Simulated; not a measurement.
# Mo2Cl7K3, r2SCAN: a self-consistent calculation at fixed positions

Program: an electronic-structure code (development build), plane waves with its own PAW datasets. The cell is a known structure type with other elements put in, then strained and with its atoms displaced. It was generated, and needn't be a real material.

## Input

Lengths are in Å, energies in eV and positions fractional. Keys for the starting density, mixing and convergence are left out.

```yaml
crystal:
  lattice:
    - [-0.004975, 4.803902, -0.04901]
    - [4.939883, -0.004975, -0.021233]
    - [2.521999, 2.525364, -12.556978]
  atoms:
    - { symbol: Mo, position: [0.37112, 0.327604, 0.226335] }
    - { symbol: Mo, position: [0.603596, 0.60508, 0.802047] }
    - { symbol: Cl, position: [0.643204, 0.099006, 0.794054] }
    - { symbol: Cl, position: [0.146288, 0.617994, 0.810574] }
    - { symbol: Cl, position: [0.35601, 0.915132, 0.193647] }
    - { symbol: Cl, position: [0.920091, 0.373715, 0.206804] }
    - { symbol: Cl, position: [0.23988, 0.298144, 0.418593] }
    - { symbol: Cl, position: [0.603463, 0.730166, 0.583757] }
    - { symbol: Cl, position: [0.482631, 0.530084, 0.022253] }
    - { symbol: K, position: [0.913666, 0.038239, 0.006056] }
    - { symbol: K, position: [0.234752, 0.131572, 0.637804] }
    - { symbol: K, position: [0.863572, 0.769922, 0.359404] }
kpoints:
  mp_grid: { grid: [4, 4, 2], shift: [0.5, 0.0, 0.5] }
magnetization:
  spin_polarized: false
scf:
  occupations: { method: fermi_dirac }
  lower_state_search: "off"
hamiltonian:
  pseudopotentials: { kind: paw }
  xc: r2scan
basis:
  ecutwfc: 500
```

## Result

- Free energy: -22160.4896 eV per cell, -1846.7075 eV per atom (its zero depends on the PAW datasets)
- Energy extrapolated to zero smearing: -22160.3076 eV per cell
- Valence electrons: 104
- k-points at the start of the run: 16
- Spin: not polarised

Electrons near each atom are the smooth valence density's integral over a sphere (radii in Å: Mo 1.40, Cl 1.28, K 1.40). The spheres may overlap, only waves up to 11 Å⁻¹ are summed, and the values aren't ionic charges.

| Atom | Electrons |
|---|---|
| Mo 1 | 12.84 |
| Mo 2 | 12.59 |
| Cl 3 | 6.34 |
| Cl 4 | 6.44 |
| Cl 5 | 6.46 |
| Cl 6 | 6.42 |
| Cl 7 | 6.29 |
| Cl 8 | 6.24 |
| Cl 9 | 6.26 |
| K 10 | 7.80 |
| K 11 | 7.88 |
| K 12 | 7.87 |

Long-wave Fourier components of the smooth valence density, as its integral over the cell times exp(-iG·r), in electrons:

| h k l | d, Å | Re | Im |
|---|---|---|---|
| 0 0 1 | 12.520 | 7.25 | -1.90 |
| 0 0 2 | 6.260 | -23.2 | 1.62 |
| 0 1 1 | 4.854 | -16.7 | -0.13 |
| 0 1 0 | 4.838 | -7.78 | -2.17 |
| 1 0 1 | 4.735 | -13.2 | -1.53 |
| 1 0 0 | 4.700 | -13.0 | -3.77 |
| 0 1 2 | 4.267 | -0.41 | -4.52 |
| 0 1 -1 | 4.235 | 9.19 | -1.19 |
| 1 0 2 | 4.200 | -0.56 | 9.99 |
| 0 0 3 | 4.173 | -6.79 | 1.50 |
| 1 0 -1 | 4.127 | 7.07 | 11.9 |
| 0 1 3 | 3.532 | 19.8 | 1.73 |
| 1 0 3 | 3.502 | 20.5 | -1.64 |
| 0 1 -2 | 3.502 | 17.1 | 10.4 |

This state isn't known to be the ground state.
